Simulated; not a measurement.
# Yb2Nb2O8, a composed functional: a self-consistent calculation at fixed positions

Program: an electronic-structure code (development build), plane waves with its own PAW datasets. The cell is a known structure type with other elements put in, at an estimated volume. It was generated, and needn't be a real material.

## Input

Lengths are in Å, energies in eV and positions fractional. Keys for the starting density, mixing and convergence are left out.

```yaml
crystal:
  lattice:
    - [-0.40972, 0.0, 5.007312]
    - [5.31912, 0.0, 0.0]
    - [2.4547, 5.483061, 2.503656]
  atoms:
    - { symbol: Yb, position: [0.87922, 0.12922, 0.24156] }
    - { symbol: Yb, position: [0.12078, 0.87078, 0.75844] }
    - { symbol: Nb, position: [0.35381, 0.60381, 0.29238] }
    - { symbol: Nb, position: [0.64619, 0.39619, 0.70762] }
    - { symbol: O, position: [0.48739, 0.29209, 0.43102] }
    - { symbol: O, position: [0.08159, 0.77689, 0.43102] }
    - { symbol: O, position: [0.51261, 0.70791, 0.56898] }
    - { symbol: O, position: [0.91841, 0.22311, 0.56898] }
    - { symbol: O, position: [0.79063, 0.44823, 0.91134] }
    - { symbol: O, position: [0.29803, 0.14043, 0.91134] }
    - { symbol: O, position: [0.20937, 0.55177, 0.08866] }
    - { symbol: O, position: [0.70197, 0.85957, 0.08866] }
kpoints:
  mp_grid: { grid: [4, 4, 4], shift: [0.0, 0.0, 0.0] }
magnetization:
  spin_polarized: false
scf:
  occupations: { method: fermi_dirac }
  lower_state_search: standard
hamiltonian:
  pseudopotentials: { kind: paw }
  xc: { exchange: r2scan, correlation: pbe }
basis:
  ecutwfc: 500
```

## Result

- Free energy: -41299.5427 eV per cell, -3441.6286 eV per atom (its zero depends on the PAW datasets)
- Energy extrapolated to zero smearing: -41299.2860 eV per cell
- Valence electrons: 122
- k-points at the start of the run: 24
- Spin: not polarised

Electrons near each atom are the smooth valence density's integral over a sphere (radii in Å: Yb 1.40, Nb 1.40, O 0.95). The spheres may overlap, only waves up to 11 Å⁻¹ are summed, and the values aren't ionic charges.

| Atom | Electrons |
|---|---|
| Yb 1 | 21.90 |
| Yb 2 | 21.90 |
| Nb 3 | 12.62 |
| Nb 4 | 12.62 |
| O 5 | 5.84 |
| O 6 | 5.84 |
| O 7 | 5.84 |
| O 8 | 5.84 |
| O 9 | 5.85 |
| O 10 | 5.85 |
| O 11 | 5.85 |
| O 12 | 5.85 |

Long-wave Fourier components of the smooth valence density, as its integral over the cell times exp(-iG·r), in electrons:

| h k l | d, Å | Re | Im |
|---|---|---|---|
| 0 0 1 | 5.483 | -4.41 | 0.00 |
| 0 1 0 | 4.773 | 7.94 | 0.00 |
| 0 1 1 | 4.773 | -7.94 | 0.00 |
| 1 0 0 | 4.555 | 15.5 | 0.00 |
| 1 0 1 | 4.555 | 15.5 | 0.00 |
| 1 -1 1 | 3.122 | 47.5 | 0.00 |
| 1 -1 -1 | 3.122 | -47.5 | 0.00 |
| 0 1 2 | 3.009 | -12.8 | 0.00 |
| 0 1 -1 | 3.009 | 12.8 | 0.00 |
| 1 0 2 | 2.952 | -6.02 | 0.00 |
| 1 0 -1 | 2.952 | -6.02 | 0.00 |
| 1 1 0 | 2.950 | 44.4 | 0.00 |
| 1 1 2 | 2.950 | -44.4 | 0.00 |
| 0 0 2 | 2.741 | -22.5 | 0.00 |

This state isn't known to be the ground state.
